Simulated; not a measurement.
# Ni2B2Tm, r2SCAN: a self-consistent calculation at fixed positions

Program: an electronic-structure code (development build), plane waves with its own PAW datasets. The cell is a known structure type with other elements put in, then strained and with its atoms displaced. It was generated, and needn't be a real material.

## Input

Lengths are in Å, energies in eV and positions fractional. Keys for the starting density, mixing and convergence are left out.

```yaml
crystal:
  lattice:
    - [0.056099, 3.656405, 0.062422]
    - [3.605206, 0.056099, -0.045894]
    - [1.886443, 1.78037, -4.245359]
  atoms:
    - { symbol: Ni, position: [0.768235, 0.245477, 0.519874] }
    - { symbol: Ni, position: [0.307625, 0.78739, 0.454626] }
    - { symbol: B, position: [0.340807, 0.405682, 0.25759] }
    - { symbol: B, position: [0.613812, 0.612036, 0.752341] }
    - { symbol: Tm, position: [0.020376, 0.054244, 0.993905] }
kpoints:
  mp_grid: { grid: [5, 6, 4], shift: [0.0, 0.0, 0.0] }
magnetization:
  spin_polarized: false
scf:
  occupations: { method: fermi_dirac }
  lower_state_search: standard
hamiltonian:
  pseudopotentials: { kind: paw }
  xc: r2scan
basis:
  ecutwfc: 500
```

## Result

- Free energy: -24927.0955 eV per cell, -4985.4191 eV per atom (its zero depends on the PAW datasets)
- Energy extrapolated to zero smearing: -24926.9316 eV per cell
- Valence electrons: 65
- k-points at the start of the run: 62
- Spin: not polarised

Electrons near each atom are the smooth valence density's integral over a sphere (radii in Å: Ni 1.38, B 1.15, Tm 1.40). The spheres may overlap, only waves up to 11 Å⁻¹ are summed, and the values aren't ionic charges.

| Atom | Electrons |
|---|---|
| Ni 1 | 18.34 |
| Ni 2 | 18.39 |
| B 3 | 2.96 |
| B 4 | 2.82 |
| Tm 5 | 21.12 |

Long-wave Fourier components of the smooth valence density, as its integral over the cell times exp(-iG·r), in electrons:

| h k l | d, Å | Re | Im |
|---|---|---|---|
| 0 0 1 | 4.251 | -11.8 | -1.73 |
| 1 0 0 | 3.401 | 11.1 | -1.65 |
| 0 1 1 | 3.349 | 16.2 | -4.90 |
| 1 0 1 | 3.314 | 11.9 | -1.41 |
| 0 1 0 | 3.286 | 16.9 | -5.82 |
| 1 1 1 | 2.607 | -9.20 | 0.68 |
| 1 -1 0 | 2.526 | -8.93 | 6.74 |
| 1 0 -1 | 2.279 | 21.1 | -4.29 |
| 0 1 2 | 2.257 | 7.36 | -3.87 |
| 1 1 0 | 2.228 | 32.2 | -13.1 |
| 1 1 2 | 2.216 | 33.6 | -8.93 |
| 1 -1 -1 | 2.214 | 33.9 | -2.62 |
| 1 0 2 | 2.202 | 19.9 | -1.06 |
| 0 1 -1 | 2.199 | 5.24 | -3.34 |

This state isn't known to be the ground state.
